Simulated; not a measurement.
# O4C4H2Li2, a composed functional: a self-consistent calculation at fixed positions

Program: an electronic-structure code (development build), plane waves with its own PAW datasets. The cell is disordered. It was generated, and needn't be a real material.

## Input

Lengths are in Å, energies in eV and positions fractional. Keys for the starting density, mixing and convergence are left out.

```yaml
crystal:
  lattice:
    - [4.814991, -0.031625, 0.24895]
    - [-0.375963, 5.004616, 1.278846]
    - [-0.04976, 0.688682, 5.162747]
  atoms:
    - { symbol: O, position: [0.750675, 0.795787, 0.259355] }
    - { symbol: O, position: [0.218185, 0.947186, 0.807745] }
    - { symbol: O, position: [0.716986, 0.917479, 0.806883] }
    - { symbol: O, position: [0.209318, 0.535126, 0.981346] }
    - { symbol: C, position: [0.113415, 0.556572, 0.59699] }
    - { symbol: C, position: [0.192561, 0.016186, 0.198853] }
    - { symbol: C, position: [0.362392, 0.388276, 0.366753] }
    - { symbol: C, position: [0.461355, 0.857862, 0.524194] }
    - { symbol: H, position: [0.887042, 0.826272, 0.551774] }
    - { symbol: H, position: [0.057461, 0.70884, 0.156967] }
    - { symbol: Li, position: [0.854139, 0.282909, 0.353044] }
    - { symbol: Li, position: [0.626779, 0.39311, 0.8193] }
kpoints:
  mp_grid: { grid: [4, 4, 4], shift: [0.0, 0.0, 0.0] }
magnetization:
  spin_polarized: false
scf:
  occupations: { method: fermi_dirac }
  lower_state_search: "off"
hamiltonian:
  pseudopotentials: { kind: paw }
  xc: { exchange: rpbe, correlation: pbe }
basis:
  ecutwfc: 420
```

## Result

- Free energy: -3698.3754 eV per cell, -308.1979 eV per atom (its zero depends on the PAW datasets)
- Energy extrapolated to zero smearing: -3698.2902 eV per cell
- Valence electrons: 48
- k-points at the start of the run: 36
- Spin: not polarised

Electrons near each atom are the smooth valence density's integral over a sphere (radii in Å: O 0.95, C 1.06, H 0.66, Li 1.40). The spheres may overlap, only waves up to 11 Å⁻¹ are summed, and the values aren't ionic charges.

| Atom | Electrons |
|---|---|
| O 1 | 5.33 |
| O 2 | 5.26 |
| O 3 | 5.30 |
| O 4 | 5.34 |
| C 5 | 3.15 |
| C 6 | 3.03 |
| C 7 | 3.04 |
| C 8 | 3.08 |
| H 9 | 0.45 |
| H 10 | 0.45 |
| Li 11 | 2.59 |
| Li 12 | 2.38 |

Long-wave Fourier components of the smooth valence density, as its integral over the cell times exp(-iG·r), in electrons:

| h k l | d, Å | Re | Im |
|---|---|---|---|
| 0 0 1 | 4.820 | 1.19 | 2.15 |
| 1 0 0 | 4.799 | 0.86 | -4.15 |
| 0 1 0 | 4.786 | 3.67 | 9.62 |
| 0 1 1 | 4.303 | -1.58 | 4.40 |
| 1 -1 0 | 3.548 | 1.23 | 4.20 |
| 1 0 1 | 3.528 | 4.20 | -4.50 |
| 1 0 -1 | 3.287 | -0.44 | -1.97 |
| 1 1 0 | 3.249 | -3.92 | 4.87 |
| 1 -1 -1 | 3.229 | 0.32 | 5.80 |
| 1 1 1 | 3.179 | 1.35 | 5.70 |
| 0 1 -1 | 2.894 | 1.20 | -1.96 |
| 1 -1 1 | 2.590 | 1.43 | -4.70 |
| 0 1 2 | 2.578 | -7.47 | -0.77 |
| 0 2 1 | 2.563 | 3.33 | 7.09 |

This state isn't known to be the ground state.
